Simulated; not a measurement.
# PbNaBr3, r2SCANh: a self-consistent calculation at fixed positions

Program: an electronic-structure code (development build), plane waves with its own PAW datasets. The cell is a known structure type with other elements put in, at an estimated volume. It was generated, and needn't be a real material.

## Input

Lengths are in Å, energies in eV and positions fractional. Keys for the starting density, mixing and convergence are left out.

```yaml
crystal:
  lattice:
    - [5.395937, 0.0, 0.0]
    - [0.0, 5.395937, 0.0]
    - [0.0, 0.0, 5.395937]
  atoms:
    - { symbol: Pb, position: [0.5, 0.5, 0.5] }
    - { symbol: Na, position: [0.0, 0.0, 0.0] }
    - { symbol: Br, position: [0.0, 0.5, 0.5] }
    - { symbol: Br, position: [0.5, 0.0, 0.5] }
    - { symbol: Br, position: [0.5, 0.5, 0.0] }
kpoints:
  mp_grid: { grid: [2, 2, 2], shift: [0, 0, 0] }
magnetization:
  spin_polarized: false
scf:
  occupations: { method: gaussian, width: 0.0979 }
hamiltonian:
  pseudopotentials: { kind: paw }
  xc: r2scanh
basis:
  ecutwfc: 500
```

## Result

The hybrid ran on the mesh above. Its free energy and density were then corrected to a 4×4×4 mesh, by adding the change that an r2SCAN run showed between the two meshes.

- Free energy: -21790.6579 eV per cell, -4358.1316 eV per atom (its zero depends on the PAW datasets)
- Valence electrons: 44
- k-points at the start of the run: 4
- Spin: not polarised

Electrons near each atom are the smooth valence density's integral over a sphere (radii in Å: Pb 1.40, Na 1.40, Br 1.40). The spheres may overlap, only waves up to 11 Å⁻¹ are summed, and the values aren't ionic charges.

| Atom | Electrons |
|---|---|
| Pb 1 | 12.16 |
| Na 2 | 8.01 |
| Br 3 | 6.22 |
| Br 4 | 6.22 |
| Br 5 | 6.22 |

Long-wave Fourier components of the smooth valence density, as its integral over the cell times exp(-iG·r), in electrons:

| h k l | d, Å | Re | Im |
|---|---|---|---|
| 0 0 1 | 5.396 | -8.81 | 0.00 |
| 0 1 0 | 5.396 | -8.81 | 0.00 |
| 1 0 0 | 5.396 | -8.81 | 0.00 |
| 0 1 1 | 3.816 | 12.1 | 0.00 |
| 0 1 -1 | 3.816 | 12.1 | 0.00 |
| 1 0 1 | 3.816 | 12.1 | 0.00 |
| 1 0 -1 | 3.816 | 12.1 | 0.00 |
| 1 1 0 | 3.816 | 12.1 | 0.00 |
| 1 -1 0 | 3.816 | 12.1 | 0.00 |
| 1 1 1 | 3.115 | 8.21 | 0.00 |
| 1 1 -1 | 3.115 | 8.21 | 0.00 |
| 1 -1 1 | 3.115 | 8.21 | 0.00 |
| 1 -1 -1 | 3.115 | 8.21 | 0.00 |
| 0 0 2 | 2.698 | 20.0 | 0.00 |

This state isn't known to be the ground state.
